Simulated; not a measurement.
# Pb2Sb2O4Cl2, PBE: a self-consistent calculation at fixed positions

Program: an electronic-structure code (development build), plane waves with its own PAW datasets. The cell is strained, with displaced atoms. It was generated, and needn't be a real material.

## Input

Lengths are in Å, energies in eV and positions fractional. Keys for the starting density, mixing and convergence are left out.

```yaml
crystal:
  lattice:
    - [5.655501, 0.001918, -0.00081]
    - [2.825655, -6.285136, -0.050123]
    - [0.000788, -0.04424, -5.600882]
  atoms:
    - { symbol: Pb, position: [0.401719, 0.224739, 0.762093] }
    - { symbol: Pb, position: [0.617672, 0.774277, 0.229915] }
    - { symbol: Sb, position: [0.066946, 0.833826, 0.762132] }
    - { symbol: Sb, position: [0.925895, 0.163548, 0.263796] }
    - { symbol: O, position: [0.219372, 0.99668, 0.028301] }
    - { symbol: O, position: [0.762019, 0.001886, 0.493105] }
    - { symbol: O, position: [0.769762, 0.029481, 0.997563] }
    - { symbol: O, position: [0.247175, 0.979177, 0.513548] }
    - { symbol: Cl, position: [0.743596, 0.49544, 0.739354] }
    - { symbol: Cl, position: [0.274012, 0.470455, 0.237211] }
kpoints:
  mp_grid: { grid: [4, 3, 3], shift: [0.0, 0.0, 0.0] }
magnetization:
  spin_polarized: false
scf:
  occupations: { method: fermi_dirac }
  lower_state_search: "off"
hamiltonian:
  pseudopotentials: { kind: paw }
  xc: pbe
basis:
  ecutwfc: 420
```

## Result

- Free energy: -41213.0920 eV per cell, -4121.3092 eV per atom (its zero depends on the PAW datasets)
- Energy extrapolated to zero smearing: -41213.0920 eV per cell
- Valence electrons: 96
- k-points at the start of the run: 19
- Spin: not polarised

Electrons near each atom are the smooth valence density's integral over a sphere (radii in Å: Pb 1.40, Sb 1.40, O 0.95, Cl 1.28). The spheres may overlap, only waves up to 11 Å⁻¹ are summed, and the values aren't ionic charges.

| Atom | Electrons |
|---|---|
| Pb 1 | 11.80 |
| Pb 2 | 11.78 |
| Sb 3 | 12.95 |
| Sb 4 | 13.09 |
| O 5 | 5.66 |
| O 6 | 5.64 |
| O 7 | 5.68 |
| O 8 | 5.60 |
| Cl 9 | 6.17 |
| Cl 10 | 6.17 |

Long-wave Fourier components of the smooth valence density, as its integral over the cell times exp(-iG·r), in electrons:

| h k l | d, Å | Re | Im |
|---|---|---|---|
| 0 1 0 | 6.285 | 27.1 | -1.47 |
| 0 0 1 | 5.600 | 2.11 | -0.62 |
| 1 0 0 | 5.159 | 5.95 | 1.58 |
| 1 1 0 | 5.156 | 8.12 | 1.39 |
| 0 1 1 | 4.215 | -0.38 | -0.33 |
| 0 1 -1 | 4.149 | 0.47 | 1.25 |
| 1 0 -1 | 3.806 | -11.2 | -0.71 |
| 1 1 1 | 3.806 | -14.9 | 1.97 |
| 1 0 1 | 3.783 | 10.4 | -1.10 |
| 1 1 -1 | 3.781 | 14.6 | 0.65 |
| 1 -1 0 | 3.368 | 11.5 | -0.69 |
| 1 2 0 | 3.366 | 13.5 | -0.74 |
| 0 2 0 | 3.143 | 1.59 | 0.96 |
| 1 -1 -1 | 2.902 | -34.0 | 1.20 |

This state isn't known to be the ground state.
